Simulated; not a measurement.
# Ba4Ge2Si2N2, a composed functional: a self-consistent calculation at fixed positions

Program: an electronic-structure code (development build), plane waves with its own PAW datasets. The cell is a known structure type with other elements put in, at an estimated volume. It was generated, and needn't be a real material.

## Input

Lengths are in Å, energies in eV and positions fractional. Keys for the starting density, mixing and convergence are left out.

```yaml
crystal:
  lattice:
    - [7.159369, 0.0, 0.0]
    - [0.0, 4.157945, 0.0]
    - [-2.975104, 0.0, 8.704446]
  atoms:
    - { symbol: Ba, position: [0.7962, 0.25, 0.0384] }
    - { symbol: Ba, position: [0.2038, 0.75, 0.9616] }
    - { symbol: Ba, position: [0.8108, 0.25, 0.6173] }
    - { symbol: Ba, position: [0.1892, 0.75, 0.3827] }
    - { symbol: Ge, position: [0.3403, 0.25, 0.7034] }
    - { symbol: Ge, position: [0.6597, 0.75, 0.2966] }
    - { symbol: Si, position: [0.4609, 0.25, 0.2464] }
    - { symbol: Si, position: [0.5391, 0.75, 0.7536] }
    - { symbol: "N", position: [0.185, 0.25, 0.174] }
    - { symbol: "N", position: [0.815, 0.75, 0.826] }
kpoints:
  mp_grid: { grid: [3, 4, 2], shift: [0.0, 0.5, 0.5] }
magnetization:
  spin_polarized: false
scf:
  occupations: { method: fermi_dirac }
  lower_state_search: "off"
hamiltonian:
  pseudopotentials: { kind: paw }
  xc: { exchange: { b88: 0.48, slater: 0.52 }, correlation: pbe }
basis:
  ecutwfc: 420
```

## Result

- Free energy: -33826.9295 eV per cell, -3382.6930 eV per atom (its zero depends on the PAW datasets)
- Energy extrapolated to zero smearing: -33826.8672 eV per cell
- Valence electrons: 86
- k-points at the start of the run: 6
- Spin: not polarised

Electrons near each atom are the smooth valence density's integral over a sphere (radii in Å: Ba 1.40, Ge 1.40, Si 1.40, N 1.02). The spheres may overlap, only waves up to 11 Å⁻¹ are summed, and the values aren't ionic charges.

| Atom | Electrons |
|---|---|
| Ba 1 | 7.40 |
| Ba 2 | 7.40 |
| Ba 3 | 7.38 |
| Ba 4 | 7.38 |
| Ge 5 | 12.92 |
| Ge 6 | 12.92 |
| Si 7 | 3.55 |
| Si 8 | 3.55 |
| N 9 | 4.72 |
| N 10 | 4.72 |

Long-wave Fourier components of the smooth valence density, as its integral over the cell times exp(-iG·r), in electrons:

| h k l | d, Å | Re | Im |
|---|---|---|---|
| 0 0 1 | 8.704 | 0.94 | 0.00 |
| 1 0 0 | 6.775 | -5.94 | 0.00 |
| 1 0 -1 | 6.453 | 0.20 | 0.00 |
| 1 0 1 | 4.665 | 11.2 | 0.00 |
| 1 0 -2 | 4.358 | 17.3 | 0.00 |
| 0 0 2 | 4.352 | -17.1 | 0.00 |
| 0 1 1 | 3.752 | 14.4 | 0.00 |
| 0 1 -1 | 3.752 | -14.4 | 0.00 |
| 2 0 -1 | 3.571 | 22.9 | 0.00 |
| 1 1 0 | 3.544 | -8.93 | 0.00 |
| 1 -1 0 | 3.544 | 8.93 | 0.00 |
| 1 1 -1 | 3.495 | 13.1 | 0.00 |
| 1 -1 -1 | 3.495 | -13.1 | 0.00 |
| 2 0 0 | 3.387 | -24.5 | 0.00 |

This state isn't known to be the ground state.
